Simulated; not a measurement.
# Tm2Co4, PBE: a self-consistent calculation at fixed positions

Program: an electronic-structure code (development build), plane waves with its own PAW datasets. The cell is strained, with displaced atoms. It was generated, and needn't be a real material.

## Input

Lengths are in Å, energies in eV and positions fractional. Keys for the starting density, mixing and convergence are left out.

```yaml
crystal:
  lattice:
    - [-0.008179, 3.603724, 3.637557]
    - [3.705971, -0.070835, 3.700212]
    - [3.642042, 3.602451, -0.006907]
  atoms:
    - { symbol: Tm, position: [0.976501, 0.013721, 0.9921] }
    - { symbol: Tm, position: [0.25537, 0.235527, 0.276694] }
    - { symbol: Co, position: [0.626538, 0.636567, 0.597946] }
    - { symbol: Co, position: [0.110283, 0.655831, 0.607033] }
    - { symbol: Co, position: [0.630704, 0.623065, 0.110595] }
    - { symbol: Co, position: [0.636053, 0.162067, 0.571741] }
kpoints:
  mp_grid: { grid: [4, 4, 4], shift: [0.5, 0.5, 0.0] }
magnetization:
  spin_polarized: false
scf:
  occupations: { method: fermi_dirac }
  lower_state_search: "off"
hamiltonian:
  pseudopotentials: { kind: paw }
  xc: pbe
basis:
  ecutwfc: 420
```

## Result

- Free energy: -46327.2215 eV per cell, -7721.2036 eV per atom (its zero depends on the PAW datasets)
- Energy extrapolated to zero smearing: -46326.6908 eV per cell
- Valence electrons: 114
- k-points at the start of the run: 32
- Spin: not polarised

Electrons near each atom are the smooth valence density's integral over a sphere (radii in Å: Tm 1.40, Co 1.39). The spheres may overlap, only waves up to 11 Å⁻¹ are summed, and the values aren't ionic charges.

| Atom | Electrons |
|---|---|
| Tm 1 | 20.98 |
| Tm 2 | 20.98 |
| Co 3 | 16.63 |
| Co 4 | 16.61 |
| Co 5 | 16.61 |
| Co 6 | 16.62 |

Long-wave Fourier components of the smooth valence density, as its integral over the cell times exp(-iG·r), in electrons:

| h k l | d, Å | Re | Im |
|---|---|---|---|
| 0 1 0 | 4.306 | -0.13 | 0.70 |
| 1 0 0 | 4.209 | -0.67 | 6.84 |
| 0 0 1 | 4.207 | -9.68 | -2.94 |
| 1 1 1 | 4.196 | 0.20 | -0.27 |
| 0 1 1 | 3.677 | -2.57 | 0.67 |
| 1 1 0 | 3.671 | 4.06 | -0.57 |
| 1 0 1 | 3.638 | 2.27 | 7.25 |
| 1 2 1 | 2.618 | 28.8 | 1.04 |
| 1 -1 0 | 2.612 | 28.9 | -3.48 |
| 0 1 -1 | 2.609 | 29.1 | 2.61 |
| 1 0 -1 | 2.579 | 27.3 | -1.61 |
| 1 1 2 | 2.561 | 27.4 | -0.82 |
| 2 1 1 | 2.560 | 27.9 | -0.57 |
| 0 2 1 | 2.240 | 30.7 | 22.2 |

This state isn't known to be the ground state.
